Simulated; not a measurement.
# Se6P2Hg2, r2SCAN: a self-consistent calculation at fixed positions

Program: an electronic-structure code (development build), plane waves with its own PAW datasets. The cell is a known structure type with other elements put in, at an estimated volume. It was generated, and needn't be a real material.

## Input

Lengths are in Å, energies in eV and positions fractional. Keys for the starting density, mixing and convergence are left out.

```yaml
crystal:
  lattice:
    - [6.59265, 0.0, 0.0]
    - [-3.216405, 5.766882, 0.0]
    - [-2.032101, -2.064094, 6.933566]
  atoms:
    - { symbol: Se, position: [0.0761, 0.3345, 0.1901] }
    - { symbol: Se, position: [0.9239, 0.6655, 0.8099] }
    - { symbol: Se, position: [0.2883, 0.2543, 0.7368] }
    - { symbol: Se, position: [0.7117, 0.7457, 0.2632] }
    - { symbol: Se, position: [0.5024, 0.1401, 0.2804] }
    - { symbol: Se, position: [0.4976, 0.8599, 0.7196] }
    - { symbol: P, position: [0.4546, 0.4375, 0.3312] }
    - { symbol: P, position: [0.5454, 0.5625, 0.6688] }
    - { symbol: Hg, position: [0.8822, 0.2511, 0.661] }
    - { symbol: Hg, position: [0.1178, 0.7489, 0.339] }
kpoints:
  mp_grid: { grid: [4, 3, 3], shift: [0.0, 0.5, 0.0] }
magnetization:
  spin_polarized: false
scf:
  occupations: { method: fermi_dirac }
  lower_state_search: "off"
hamiltonian:
  pseudopotentials: { kind: paw }
  xc: r2scan
basis:
  ecutwfc: 500
```

## Result

- Free energy: -62044.4885 eV per cell, -6204.4488 eV per atom (its zero depends on the PAW datasets)
- Energy extrapolated to zero smearing: -62044.4884 eV per cell
- Valence electrons: 146
- k-points at the start of the run: 19
- Spin: not polarised

Electrons near each atom are the smooth valence density's integral over a sphere (radii in Å: Se 1.40, P 1.39, Hg 1.40). The spheres may overlap, only waves up to 11 Å⁻¹ are summed, and the values aren't ionic charges.

| Atom | Electrons |
|---|---|
| Se 1 | 15.11 |
| Se 2 | 15.11 |
| Se 3 | 15.13 |
| Se 4 | 15.13 |
| Se 5 | 15.11 |
| Se 6 | 15.11 |
| P 7 | 5.18 |
| P 8 | 5.18 |
| Hg 9 | 18.51 |
| Hg 10 | 18.51 |

Long-wave Fourier components of the smooth valence density, as the integral over the cell of the density times exp(-iG·r), in electrons:

| h k l | d, Å | Re | Im |
|---|---|---|---|
| 0 0 1 | 6.934 | -20.3 | 0.00 |
| 1 -1 0 | 5.660 | -8.33 | 0.00 |
| 0 1 0 | 5.527 | -3.96 | 0.00 |
| 1 0 0 | 5.344 | 8.58 | 0.00 |
| 1 0 -1 | 5.290 | 10.4 | 0.00 |
| 0 1 -1 | 5.087 | -15.8 | 0.00 |
| 1 -1 -1 | 4.621 | 19.3 | 0.00 |
| 1 -1 1 | 4.181 | -0.55 | 0.00 |
| 0 1 1 | 3.823 | 3.92 | 0.00 |
| 1 0 1 | 3.630 | -0.21 | 0.00 |
| 1 0 -2 | 3.580 | -1.26 | 0.00 |
| 0 0 2 | 3.467 | -76.6 | 0.00 |
| 0 1 -2 | 3.407 | 31.8 | 0.00 |
| 1 1 -1 | 3.332 | -33.2 | 0.00 |

This state isn't known to be the ground state.
